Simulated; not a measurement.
# Hg4O8S2, LDA: a self-consistent calculation at fixed positions

Program: an electronic-structure code (development build), plane waves with its own PAW datasets. The cell is a crystal's, with a point defect. It was generated, and needn't be a real material. It carries a charge of +1 e.

## Input

Lengths are in Å, energies in eV and positions fractional. Keys for the starting density, mixing and convergence are left out.

```yaml
crystal:
  lattice:
    - [6.368338, -0.031539, -0.037869]
    - [-0.022253, 4.513983, -0.039746]
    - [-0.301275, -0.073745, 8.597392]
  atoms:
    - { symbol: Hg, position: [0.191934, 0.07914, 0.97757] }
    - { symbol: Hg, position: [0.812825, 0.045598, 0.521073] }
    - { symbol: Hg, position: [0.805745, 0.939077, 0.020659] }
    - { symbol: Hg, position: [0.187052, 0.956301, 0.483301] }
    - { symbol: O, position: [0.499235, 0.58256, 0.253878] }
    - { symbol: S, position: [0.499676, 0.430727, 0.752812] }
    - { symbol: O, position: [0.697498, 0.395931, 0.258958] }
    - { symbol: O, position: [0.302261, 0.3982, 0.233654] }
    - { symbol: O, position: [0.298112, 0.608097, 0.734147] }
    - { symbol: O, position: [0.701156, 0.628092, 0.758583] }
    - { symbol: O, position: [0.504938, 0.767345, 0.108283] }
    - { symbol: S, position: [0.478807, 0.773714, 0.393343] }
    - { symbol: O, position: [0.514487, 0.221362, 0.878642] }
    - { symbol: O, position: [0.500954, 0.207515, 0.60125] }
kpoints:
  mp_grid: { grid: [3, 4, 2], shift: [0.0, 0.5, 0.5] }
magnetization:
  spin_polarized: false
scf:
  occupations: { method: fermi_dirac }
  lower_state_search: "off"
hamiltonian:
  pseudopotentials: { kind: paw }
  xc: lda
total_charge: 1
basis:
  ecutwfc: 420
```

## Result

- Free energy: -60254.6054 eV per cell, -4303.9004 eV per atom (its zero depends on the PAW datasets)
- Energy extrapolated to zero smearing: -60254.5035 eV per cell
- Valence electrons: 139
- k-points at the start of the run: 12
- Spin: not polarised

Electrons near each atom are the smooth valence density's integral over a sphere (radii in Å: Hg 1.40, O 0.95, S 1.32). The spheres may overlap, only waves up to 11 Å⁻¹ are summed, and the values aren't ionic charges.

| Atom | Electrons |
|---|---|
| Hg 1 | 18.39 |
| Hg 2 | 18.55 |
| Hg 3 | 18.42 |
| Hg 4 | 18.71 |
| O 5 | 6.01 |
| S 6 | 9.04 |
| O 7 | 5.38 |
| O 8 | 5.42 |
| O 9 | 5.75 |
| O 10 | 5.71 |
| O 11 | 5.47 |
| S 12 | 6.50 |
| O 13 | 5.90 |
| O 14 | 5.70 |

Long-wave Fourier components of the smooth valence density, as the integral over the cell of the density times exp(-iG·r), in electrons:

| h k l | d, Å | Re | Im |
|---|---|---|---|
| 0 0 1 | 8.594 | -0.27 | 0.91 |
| 1 0 0 | 6.363 | -12.5 | 0.15 |
| 1 0 -1 | 5.217 | -1.37 | 0.52 |
| 1 0 1 | 5.016 | -1.52 | 1.56 |
| 0 1 0 | 4.513 | 38.9 | -1.23 |
| 0 0 2 | 4.297 | 35.1 | -2.10 |
| 0 1 -1 | 4.025 | -7.34 | -2.93 |
| 0 1 1 | 3.967 | 3.03 | 2.28 |
| 1 -1 0 | 3.700 | 31.7 | 1.31 |
| 1 1 0 | 3.663 | 24.1 | 1.06 |
| 1 0 -2 | 3.631 | 19.9 | -1.32 |
| 1 0 2 | 3.495 | 40.0 | 1.10 |
| 1 1 -1 | 3.417 | -10.5 | 1.46 |
| 1 -1 -1 | 3.410 | 8.50 | 4.44 |

This state isn't known to be the ground state.
